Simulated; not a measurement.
# PbSeSr3, a composed functional: a self-consistent calculation at fixed positions

Program: an electronic-structure code (development build), plane waves with its own PAW datasets. The cell is a known structure type with other elements put in, at an estimated volume. It was generated, and needn't be a real material.

## Input

Lengths are in Å, energies in eV and positions fractional. Keys for the starting density, mixing and convergence are left out.

```yaml
crystal:
  lattice:
    - [5.40039, 0.0, 0.0]
    - [0.0, 5.40039, 0.0]
    - [0.0, 0.0, 5.40039]
  atoms:
    - { symbol: Pb, position: [0.0, 0.0, 0.0] }
    - { symbol: Se, position: [0.5, 0.5, 0.5] }
    - { symbol: Sr, position: [0.0, 0.5, 0.5] }
    - { symbol: Sr, position: [0.5, 0.0, 0.5] }
    - { symbol: Sr, position: [0.5, 0.5, 0.0] }
kpoints:
  mp_grid: { grid: [2, 2, 2], shift: [0, 0, 0] }
magnetization:
  spin_polarized: false
scf:
  occupations: { method: fermi_dirac }
hamiltonian:
  pseudopotentials: { kind: paw }
  xc:
    exchange: pbe
    correlation: pbe
    exx: { coeff: 0.21, omega: 0.335 }
basis:
  ecutwfc: 420
```

## Result

The hybrid ran on the mesh above. Its free energy and density were then corrected to a 4×4×4 mesh, by adding the change that a PBE run showed between the two meshes.

- Free energy: -28022.6171 eV per cell, -5604.5234 eV per atom (its zero depends on the PAW datasets)
- Valence electrons: 60
- k-points at the start of the run: 4
- Spin: not polarised

Electrons near each atom are the smooth valence density's integral over a sphere (radii in Å: Pb 1.40, Se 1.40, Sr 1.40). The spheres may overlap, only waves up to 11 Å⁻¹ are summed, and the values aren't ionic charges.

| Atom | Electrons |
|---|---|
| Pb 1 | 12.03 |
| Se 2 | 15.56 |
| Sr 3 | 8.16 |
| Sr 4 | 8.16 |
| Sr 5 | 8.16 |

Long-wave Fourier components of the smooth valence density, as its integral over the cell times exp(-iG·r), in electrons:

| h k l | d, Å | Re | Im |
|---|---|---|---|
| 0 0 1 | 5.400 | -10.0 | 0.00 |
| 0 1 0 | 5.400 | -10.0 | 0.00 |
| 1 0 0 | 5.400 | -10.0 | 0.00 |
| 0 1 1 | 3.819 | 16.1 | 0.00 |
| 0 1 -1 | 3.819 | 16.1 | 0.00 |
| 1 0 1 | 3.819 | 16.1 | 0.00 |
| 1 0 -1 | 3.819 | 16.1 | 0.00 |
| 1 1 0 | 3.819 | 16.1 | 0.00 |
| 1 -1 0 | 3.819 | 16.1 | 0.00 |
| 1 1 1 | 3.118 | 10.9 | 0.00 |
| 1 1 -1 | 3.118 | 10.9 | 0.00 |
| 1 -1 1 | 3.118 | 10.9 | 0.00 |
| 1 -1 -1 | 3.118 | 10.9 | 0.00 |
| 0 0 2 | 2.700 | 28.9 | 0.00 |

This state isn't known to be the ground state.
